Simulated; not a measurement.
# BaCo2S2, PBE: a self-consistent calculation at fixed positions

Program: an electronic-structure code (development build), plane waves with its own PAW datasets. The cell is a known structure type with other elements put in, at an estimated volume. It was generated, and needn't be a real material.

## Input

Lengths are in Å, energies in eV and positions fractional. Keys for the starting density, mixing and convergence are left out.

```yaml
crystal:
  lattice:
    - [4.169514, 0.0, 0.0]
    - [-2.084757, 3.610907, 0.0]
    - [0.0, 0.0, 6.838916]
  atoms:
    - { symbol: Ba, position: [0.0, 0.0, 0.0] }
    - { symbol: Co, position: [0.3333, 0.6667, 0.6225] }
    - { symbol: Co, position: [0.6667, 0.3333, 0.3775] }
    - { symbol: S, position: [0.3333, 0.6667, 0.2529] }
    - { symbol: S, position: [0.6667, 0.3333, 0.7471] }
kpoints:
  mp_grid: { grid: [5, 5, 3], shift: [0.0, 0.0, 0.0] }
magnetization:
  spin_polarized: false
scf:
  occupations: { method: cold, width: 0.1481 }
  lower_state_search: "off"
hamiltonian:
  pseudopotentials: { kind: paw }
  xc: pbe
basis:
  ecutwfc: 420
```

## Result

- Free energy: -18007.4200 eV per cell, -3601.4840 eV per atom (its zero depends on the PAW datasets)
- Energy extrapolated to zero smearing: -18007.4256 eV per cell
- Valence electrons: 56
- k-points at the start of the run: 24
- Spin: not polarised

Electrons near each atom are the smooth valence density's integral over a sphere (radii in Å: Ba 1.40, Co 1.39, S 1.32). The spheres may overlap, only waves up to 11 Å⁻¹ are summed, and the values aren't ionic charges.

| Atom | Electrons |
|---|---|
| Ba 1 | 7.50 |
| Co 2 | 16.22 |
| Co 3 | 16.22 |
| S 4 | 5.37 |
| S 5 | 5.37 |

Long-wave Fourier components of the smooth valence density, as its integral over the cell times exp(-iG·r), in electrons:

| h k l | d, Å | Re | Im |
|---|---|---|---|
| 0 0 1 | 6.839 | -15.2 | 0.00 |
| 0 1 0 | 3.611 | -12.4 | 0.00 |
| 1 0 0 | 3.611 | -12.4 | 0.00 |
| 1 -1 0 | 3.611 | -12.4 | 0.00 |
| 0 0 2 | 3.420 | -1.29 | 0.00 |
| 0 1 1 | 3.193 | 2.50 | 0.00 |
| 0 1 -1 | 3.193 | 23.8 | 0.00 |
| 1 0 1 | 3.193 | 23.8 | 0.00 |
| 1 0 -1 | 3.193 | 2.50 | 0.00 |
| 1 -1 1 | 3.193 | 2.51 | 0.00 |
| 1 -1 -1 | 3.193 | 23.8 | 0.00 |
| 0 1 2 | 2.483 | 23.1 | 0.00 |
| 0 1 -2 | 2.483 | -15.8 | 0.00 |
| 1 0 2 | 2.483 | -15.8 | 0.00 |

This state isn't known to be the ground state.
